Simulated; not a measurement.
# CoO2H, B3LYP: a self-consistent calculation at fixed positions

Program: an electronic-structure code (development build), plane waves with its own PAW datasets. The cell matches entry 9009884 of the Crystallography Open Database, at 1.038 times its volume per atom.

## Input

Lengths are in Å, energies in eV and positions fractional. Keys for the starting density, mixing and convergence are left out.

```yaml
crystal:
  lattice:
    - [1.44322001, 0.83324062, 4.437818]
    - [-1.44322001, 0.83324062, 4.437818]
    - [0.0, -1.66649136, 4.437818]
  atoms:
    - { symbol: Co, position: [0.0, 0.0, 0.0], spin: 3.0 }
    - { symbol: O, position: [0.4051, 0.4051, 0.4051], spin: 0.0 }
    - { symbol: O, position: [0.5949, 0.5949, 0.5949], spin: 0.0 }
    - { symbol: H, position: [0.5, 0.5, 0.5], spin: 0.0 }
kpoints:
  mp_grid: { grid: [4, 4, 4], shift: [0, 0, 0] }
magnetization:
  spin_polarized: true
scf:
  occupations: { method: fermi_dirac }
hamiltonian:
  pseudopotentials: { kind: paw }
  xc: b3lyp
basis:
  ecutwfc: 420
```

## Result

The hybrid ran on the mesh above. Its free energy and density were then corrected to a 7×7×7 mesh, by adding the change that a BLYP run showed between the two meshes.

- Free energy: -6286.5319 eV per cell, -1571.6330 eV per atom (its zero depends on the PAW datasets)
- Valence electrons: 30
- k-points at the start of the run: 13
- Spin: collinear, with every site's spin moment under 0.01 μB

Electrons near each atom are the smooth valence density's integral over a sphere (radii in Å: Co 1.39, O 0.95, H 0.66). The spheres may overlap, only waves up to 11 Å⁻¹ are summed, and the values aren't ionic charges.

| Atom | Electrons |
|---|---|
| Co 1 | 17.73 |
| O 2 | 5.80 |
| O 3 | 5.80 |
| H 4 | 0.71 |

Long-wave Fourier components of the smooth valence density, as its integral over the cell times exp(-iG·r), in electrons:

| h k l | d, Å | Re | Im |
|---|---|---|---|
| 1 1 1 | 4.438 | 16.0 | 0.00 |
| 0 0 1 | 2.457 | 4.37 | 0.00 |
| 1 0 0 | 2.457 | 4.37 | 0.00 |
| 0 1 0 | 2.457 | 4.37 | 0.00 |
| 1 0 1 | 2.340 | 13.9 | 0.00 |
| 1 1 0 | 2.340 | 13.9 | 0.00 |
| 0 1 1 | 2.340 | 13.9 | 0.00 |
| 2 2 2 | 2.219 | 4.41 | 0.00 |
| 1 1 2 | 1.999 | 5.45 | 0.00 |
| 2 1 1 | 1.999 | 5.45 | 0.00 |
| 1 2 1 | 1.999 | 5.45 | 0.00 |
| 2 1 2 | 1.823 | 13.7 | 0.00 |
| 1 2 2 | 1.823 | 13.7 | 0.00 |
| 2 2 1 | 1.823 | 13.7 | 0.00 |

This state isn't known to be the ground state. A hybrid can settle in a wrong state on a partly filled d or f shell, so these values are doubtful.
